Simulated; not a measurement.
# F6Cu4Ag4, r2SCAN: a self-consistent calculation at fixed positions

Program: an electronic-structure code (development build), plane waves with its own PAW datasets. The cell is a known structure type with other elements put in, then strained and with its atoms displaced. It was generated, and needn't be a real material.

## Input

Lengths are in Å, energies in eV and positions fractional. Keys for the starting density, mixing and convergence are left out.

```yaml
crystal:
  lattice:
    - [-0.088733, 6.209861, 0.109696]
    - [5.946376, -0.088733, -0.104187]
    - [3.023455, 2.960927, -5.530525]
  atoms:
    - { symbol: F, position: [0.385795, 0.141312, 0.731231] }
    - { symbol: F, position: [0.140071, 0.397191, 0.219181] }
    - { symbol: F, position: [0.627747, 0.856756, 0.276871] }
    - { symbol: F, position: [0.864473, 0.611569, 0.788066] }
    - { symbol: F, position: [0.625077, 0.370608, 0.258125] }
    - { symbol: F, position: [0.360963, 0.612948, 0.752323] }
    - { symbol: Cu, position: [0.496325, 0.482466, 0.003774] }
    - { symbol: Cu, position: [0.507706, 0.008277, 0.49634] }
    - { symbol: Cu, position: [0.010224, 0.509102, 0.987438] }
    - { symbol: Cu, position: [0.502226, 0.522374, 0.481932] }
    - { symbol: Ag, position: [0.993454, 0.009532, 0.990897] }
    - { symbol: Ag, position: [0.007766, 0.503022, 0.505396] }
    - { symbol: Ag, position: [0.493577, 0.986212, 0.01194] }
    - { symbol: Ag, position: [0.00811, 3.0e-05, 0.492253] }
kpoints:
  mp_grid: { grid: [4, 4, 3], shift: [0.0, 0.5, 0.0] }
magnetization:
  spin_polarized: false
scf:
  occupations: { method: fermi_dirac }
  lower_state_search: "off"
hamiltonian:
  pseudopotentials: { kind: paw }
  xc: r2scan
basis:
  ecutwfc: 500
```

## Result

- Free energy: -61791.0093 eV per cell, -4413.6435 eV per atom (its zero depends on the PAW datasets)
- Energy extrapolated to zero smearing: -61790.9377 eV per cell
- Valence electrons: 194
- k-points at the start of the run: 24
- Spin: not polarised

Electrons near each atom are the smooth valence density's integral over a sphere (radii in Å: F 0.96, Cu 1.40, Ag 1.40). The spheres may overlap, only waves up to 11 Å⁻¹ are summed, and the values aren't ionic charges.

| Atom | Electrons |
|---|---|
| F 1 | 6.76 |
| F 2 | 6.77 |
| F 3 | 6.84 |
| F 4 | 6.79 |
| F 5 | 6.77 |
| F 6 | 6.77 |
| Cu 7 | 18.49 |
| Cu 8 | 18.66 |
| Cu 9 | 18.86 |
| Cu 10 | 19.04 |
| Ag 11 | 17.97 |
| Ag 12 | 17.98 |
| Ag 13 | 17.99 |
| Ag 14 | 18.02 |

Long-wave Fourier components of the smooth valence density, as its integral over the cell times exp(-iG·r), in electrons:

| h k l | d, Å | Re | Im |
|---|---|---|---|
| 0 0 1 | 5.528 | 0.72 | -1.94 |
| 1 0 0 | 5.494 | -11.3 | -2.21 |
| 1 0 1 | 5.332 | 13.4 | 4.83 |
| 0 1 1 | 5.309 | -11.4 | -3.18 |
| 0 1 0 | 5.162 | -12.8 | 1.17 |
| 1 -1 0 | 4.354 | 0.10 | 2.58 |
| 1 1 1 | 4.232 | -1.41 | 0.09 |
| 1 -1 -1 | 3.505 | -11.1 | 1.62 |
| 1 1 2 | 3.361 | 10.8 | 4.52 |
| 1 1 0 | 3.360 | -11.0 | 3.30 |
| 1 -1 1 | 3.341 | 10.9 | -3.50 |
| 1 0 -1 | 3.218 | -1.37 | -6.44 |
| 0 1 2 | 3.181 | 0.73 | -1.56 |
| 1 0 2 | 3.121 | -0.89 | 1.14 |

This state isn't known to be the ground state.
